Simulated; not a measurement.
# Sc2Fe4, PBE0: a self-consistent calculation at fixed positions

Program: an electronic-structure code (development build), plane waves with its own PAW datasets. The cell is strained, with displaced atoms. It was generated, and needn't be a real material.

## Input

Lengths are in Å, energies in eV and positions fractional. Keys for the starting density, mixing and convergence are left out.

```yaml
crystal:
  lattice:
    - [0.148941, 3.394994, 3.333865]
    - [3.57284, 0.030755, 3.452051]
    - [3.542844, 3.483185, 0.06075]
  atoms:
    - { symbol: Sc, position: [0.021343, 0.000522, 0.987344] }
    - { symbol: Sc, position: [0.253628, 0.267211, 0.237463] }
    - { symbol: Fe, position: [0.645833, 0.636054, 0.617521] }
    - { symbol: Fe, position: [0.102629, 0.617054, 0.649452] }
    - { symbol: Fe, position: [0.643785, 0.636161, 0.10711] }
    - { symbol: Fe, position: [0.603001, 0.116967, 0.652289] }
kpoints:
  mp_grid: { grid: [3, 3, 3], shift: [0, 0, 0] }
magnetization:
  spin_polarized: false
scf:
  occupations: { method: fermi_dirac }
hamiltonian:
  pseudopotentials: { kind: paw }
  xc: pbe0
basis:
  ecutwfc: 420
```

## Result

The hybrid ran on the mesh above. Its free energy and density were then corrected to a 5×5×5 mesh, by adding the change that a PBE run showed between the two meshes.

- Free energy: -22183.2532 eV per cell, -3697.2089 eV per atom (its zero depends on the PAW datasets)
- Valence electrons: 86
- k-points at the start of the run: 14
- Spin: not polarised

Electrons near each atom are the smooth valence density's integral over a sphere (radii in Å: Sc 1.40, Fe 1.40). The spheres may overlap, only waves up to 11 Å⁻¹ are summed, and the values aren't ionic charges.

| Atom | Electrons |
|---|---|
| Sc 1 | 9.76 |
| Sc 2 | 9.68 |
| Fe 3 | 16.22 |
| Fe 4 | 16.35 |
| Fe 5 | 16.29 |
| Fe 6 | 16.21 |

Long-wave Fourier components of the smooth valence density, as the integral over the cell of the density times exp(-iG·r), in electrons:

| h k l | d, Å | Re | Im |
|---|---|---|---|
| 1 1 1 | 4.041 | -9.29 | -12.6 |
| 0 1 0 | 3.997 | -10.3 | 12.1 |
| 0 0 1 | 3.948 | -6.38 | 14.9 |
| 1 0 0 | 3.815 | -8.53 | 11.9 |
| 0 1 1 | 3.478 | -0.58 | 0.71 |
| 1 0 1 | 3.422 | -1.19 | -0.77 |
| 1 1 0 | 3.359 | -9.36 | -0.04 |
| 1 1 2 | 2.483 | 10.3 | -1.79 |
| 1 2 1 | 2.482 | 10.4 | -0.20 |
| 0 1 -1 | 2.419 | 10.1 | -0.89 |
| 1 -1 0 | 2.397 | 10.0 | -3.07 |
| 2 1 1 | 2.375 | 10.0 | -0.67 |
| 1 0 -1 | 2.355 | 9.72 | -0.91 |
| 1 2 2 | 2.136 | 15.0 | -18.3 |

This state isn't known to be the ground state. Spin polarisation was switched off, and a magnetic state may lie much lower.
